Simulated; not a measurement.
# Ca3NP, PBE: a self-consistent calculation at fixed positions

Program: an electronic-structure code (development build), plane waves with its own PAW datasets. The cell is strained, with displaced atoms. It was generated, and needn't be a real material.

## Input

Lengths are in Å, energies in eV and positions fractional. Keys for the starting density, mixing and convergence are left out.

```yaml
crystal:
  lattice:
    - [4.797099, -0.05203, 0.017464]
    - [-0.05203, 4.787557, -0.009508]
    - [0.017464, -0.009508, 4.823709]
  atoms:
    - { symbol: Ca, position: [0.026678, 0.510236, 0.520099] }
    - { symbol: Ca, position: [0.550131, 0.990693, 0.554325] }
    - { symbol: Ca, position: [0.51197, 0.513329, 0.046101] }
    - { symbol: "N", position: [0.540327, 0.547719, 0.476993] }
    - { symbol: P, position: [0.034051, 0.984817, 0.089159] }
kpoints:
  mp_grid: { grid: [4, 4, 4], shift: [0.5, 0.0, 0.5] }
magnetization:
  spin_polarized: false
scf:
  occupations: { method: fermi_dirac }
  lower_state_search: "off"
hamiltonian:
  pseudopotentials: { kind: paw }
  xc: pbe
basis:
  ecutwfc: 420
```

## Result

- Free energy: -6594.7383 eV per cell, -1318.9477 eV per atom (its zero depends on the PAW datasets)
- Energy extrapolated to zero smearing: -6594.7383 eV per cell
- Valence electrons: 40
- k-points at the start of the run: 32
- Spin: not polarised

Electrons near each atom are the smooth valence density's integral over a sphere (radii in Å: Ca 1.40, N 1.02, P 1.39). The spheres may overlap, only waves up to 11 Å⁻¹ are summed, and the values aren't ionic charges.

| Atom | Electrons |
|---|---|
| Ca 1 | 8.54 |
| Ca 2 | 8.62 |
| Ca 3 | 8.67 |
| N 4 | 4.85 |
| P 5 | 4.26 |

Long-wave Fourier components of the smooth valence density, as its integral over the cell times exp(-iG·r), in electrons:

| h k l | d, Å | Re | Im |
|---|---|---|---|
| 0 0 1 | 4.824 | -8.97 | -1.30 |
| 1 0 0 | 4.796 | -8.32 | 2.06 |
| 0 1 0 | 4.787 | -8.42 | 3.30 |
| 1 -1 0 | 3.425 | 0.54 | 2.43 |
| 1 0 1 | 3.413 | -1.15 | -1.88 |
| 0 1 -1 | 3.404 | -0.12 | -3.58 |
| 0 1 1 | 3.391 | 0.38 | 1.15 |
| 1 0 -1 | 3.389 | -0.17 | -1.65 |
| 1 1 0 | 3.352 | -0.20 | -0.35 |
| 1 -1 1 | 2.803 | 12.0 | -7.92 |
| 1 -1 -1 | 2.783 | 13.7 | 2.18 |
| 1 1 1 | 2.756 | 12.0 | -6.63 |
| 1 1 -1 | 2.749 | 14.3 | 3.28 |
| 0 0 2 | 2.412 | 14.9 | -6.44 |

This state isn't known to be the ground state.
